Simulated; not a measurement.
# ScPt3, PBE: a self-consistent calculation at fixed positions

Program: an electronic-structure code (development build), plane waves with its own PAW datasets. The cell matches entry 1538060 of the Crystallography Open Database, at 1.031 times its volume per atom.

## Input

Lengths are in Å, energies in eV and positions fractional. Keys for the starting density, mixing and convergence are left out.

```yaml
crystal:
  lattice:
    - [3.99822, 0.0, 0.0]
    - [0.0, 3.99822, 0.0]
    - [0.0, 0.0, 3.99822]
  atoms:
    - { symbol: Sc, position: [0.0, 0.0, 0.0] }
    - { symbol: Pt, position: [0.0, 0.5, 0.5] }
    - { symbol: Pt, position: [0.5, 0.0, 0.5] }
    - { symbol: Pt, position: [0.5, 0.5, 0.0] }
kpoints:
  mp_grid: { grid: [5, 5, 5], shift: [0.5, 0.5, 0.5] }
magnetization:
  spin_polarized: false
scf:
  occupations: { method: fermi_dirac, width: 0.0558 }
  lower_state_search: "off"
hamiltonian:
  pseudopotentials: { kind: paw }
  xc: pbe
basis:
  ecutwfc: 420
```

## Result

- Free energy: -39709.0474 eV per cell, -9927.2618 eV per atom (its zero depends on the PAW datasets)
- Energy extrapolated to zero smearing: -39709.0346 eV per cell
- Valence electrons: 65
- k-points at the start of the run: 10
- Spin: not polarised

Electrons near each atom are the smooth valence density's integral over a sphere (radii in Å: Sc 1.40, Pt 1.40). The spheres may overlap, only waves up to 11 Å⁻¹ are summed, and the values aren't ionic charges.

| Atom | Electrons |
|---|---|
| Sc 1 | 9.80 |
| Pt 2 | 17.05 |
| Pt 3 | 17.05 |
| Pt 4 | 17.05 |

Long-wave Fourier components of the smooth valence density, as its integral over the cell times exp(-iG·r), in electrons:

| h k l | d, Å | Re | Im |
|---|---|---|---|
| 0 0 1 | 3.998 | -5.60 | 0.00 |
| 0 1 0 | 3.998 | -5.60 | 0.00 |
| 1 0 0 | 3.998 | -5.60 | 0.00 |
| 0 1 1 | 2.827 | -4.25 | 0.00 |
| 0 1 -1 | 2.827 | -4.25 | 0.00 |
| 1 0 1 | 2.827 | -4.25 | 0.00 |
| 1 0 -1 | 2.827 | -4.25 | 0.00 |
| 1 1 0 | 2.827 | -4.25 | 0.00 |
| 1 -1 0 | 2.827 | -4.25 | 0.00 |
| 1 1 1 | 2.308 | 28.7 | 0.00 |
| 1 1 -1 | 2.308 | 28.7 | 0.00 |
| 1 -1 1 | 2.308 | 28.7 | 0.00 |
| 1 -1 -1 | 2.308 | 28.7 | 0.00 |
| 0 0 2 | 1.999 | 23.1 | 0.00 |

This state isn't known to be the ground state.
